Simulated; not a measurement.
# Ca2I4Nb8, r2SCAN: a self-consistent calculation at fixed positions

Program: an electronic-structure code (development build), plane waves with its own PAW datasets. The cell is a slab in vacuum. It was generated, and needn't be a real material.

## Input

Lengths are in Å, energies in eV and positions fractional. Keys for the starting density, mixing and convergence are left out.

```yaml
crystal:
  lattice:
    - [7.711591, 0.0, 0.0]
    - [-0.568554, -10.104901, 0.0]
    - [0.0, 0.0, 20.98290997]
  atoms:
    - { symbol: Ca, position: [0.965371, 0.188468, 0.4882162] }
    - { symbol: Ca, position: [0.667629, 0.712064, 0.51516152] }
    - { symbol: I, position: [0.182268, 0.009293, 0.40509157] }
    - { symbol: I, position: [0.422833, 0.840045, 0.58342269] }
    - { symbol: I, position: [0.688882, 0.379974, 0.42080177] }
    - { symbol: I, position: [0.021921, 0.497746, 0.5660393] }
    - { symbol: Nb, position: [0.709455, 0.999874, 0.43641246] }
    - { symbol: Nb, position: [0.932036, 0.895022, 0.54878121] }
    - { symbol: Nb, position: [0.70159, 0.179323, 0.59490843] }
    - { symbol: Nb, position: [0.908237, 0.717981, 0.41473919] }
    - { symbol: Nb, position: [0.255745, 0.181936, 0.57122013] }
    - { symbol: Nb, position: [0.439118, 0.699721, 0.42264081] }
    - { symbol: Nb, position: [0.154716, 0.371149, 0.42938705] }
    - { symbol: Nb, position: [0.516608, 0.522935, 0.58540363] }
kpoints:
  mp_grid: { grid: [3, 2, 1], shift: [0.0, 0.0, 0.0] }
magnetization:
  spin_polarized: false
scf:
  occupations: { method: fermi_dirac }
  lower_state_search: "off"
hamiltonian:
  pseudopotentials: { kind: paw }
  xc: r2scan
efield:
  axis: 3
  dipole_correction: true
basis:
  ecutwfc: 500
```

## Result

- Free energy: -70226.6765 eV per cell, -5016.1912 eV per atom (its zero depends on the PAW datasets)
- Energy extrapolated to zero smearing: -70226.1453 eV per cell
- Valence electrons: 192
- k-points at the start of the run: 4
- Spin: not polarised

Electrons near each atom are the smooth valence density's integral over a sphere (radii in Å: Ca 1.40, I 1.40, Nb 1.40). The spheres may overlap, only waves up to 11 Å⁻¹ are summed, and the values aren't ionic charges.

| Atom | Electrons |
|---|---|
| Ca 1 | 8.82 |
| Ca 2 | 9.02 |
| I 3 | 15.01 |
| I 4 | 15.07 |
| I 5 | 14.99 |
| I 6 | 14.98 |
| Nb 7 | 10.95 |
| Nb 8 | 10.97 |
| Nb 9 | 10.85 |
| Nb 10 | 10.91 |
| Nb 11 | 10.86 |
| Nb 12 | 10.91 |
| Nb 13 | 10.97 |
| Nb 14 | 10.95 |

Long-wave Fourier components of the smooth valence density, as its integral over the cell times exp(-iG·r), in electrons:

| h k l | d, Å | Re | Im |
|---|---|---|---|
| 0 0 1 | 20.983 | -169 | -1.92 |
| 0 0 2 | 10.492 | 109 | 2.63 |
| 0 1 0 | 10.105 | 3.58 | 3.71 |
| 0 1 1 | 9.104 | -1.42 | -5.86 |
| 0 1 -1 | 9.104 | -4.30 | -1.23 |
| 1 0 0 | 7.699 | 4.17 | 9.68 |
| 0 1 2 | 7.278 | 0.10 | 6.60 |
| 0 1 -2 | 7.278 | 2.37 | -0.50 |
| 1 0 1 | 7.228 | -4.40 | -18.8 |
| 1 0 -1 | 7.228 | -6.60 | -1.07 |
| 0 0 3 | 6.994 | -34.4 | -1.50 |
| 1 -1 0 | 6.297 | 7.06 | 9.93 |
| 1 0 2 | 6.207 | 5.66 | 23.6 |
| 1 0 -2 | 6.207 | 11.9 | -2.73 |

This state isn't known to be the ground state.
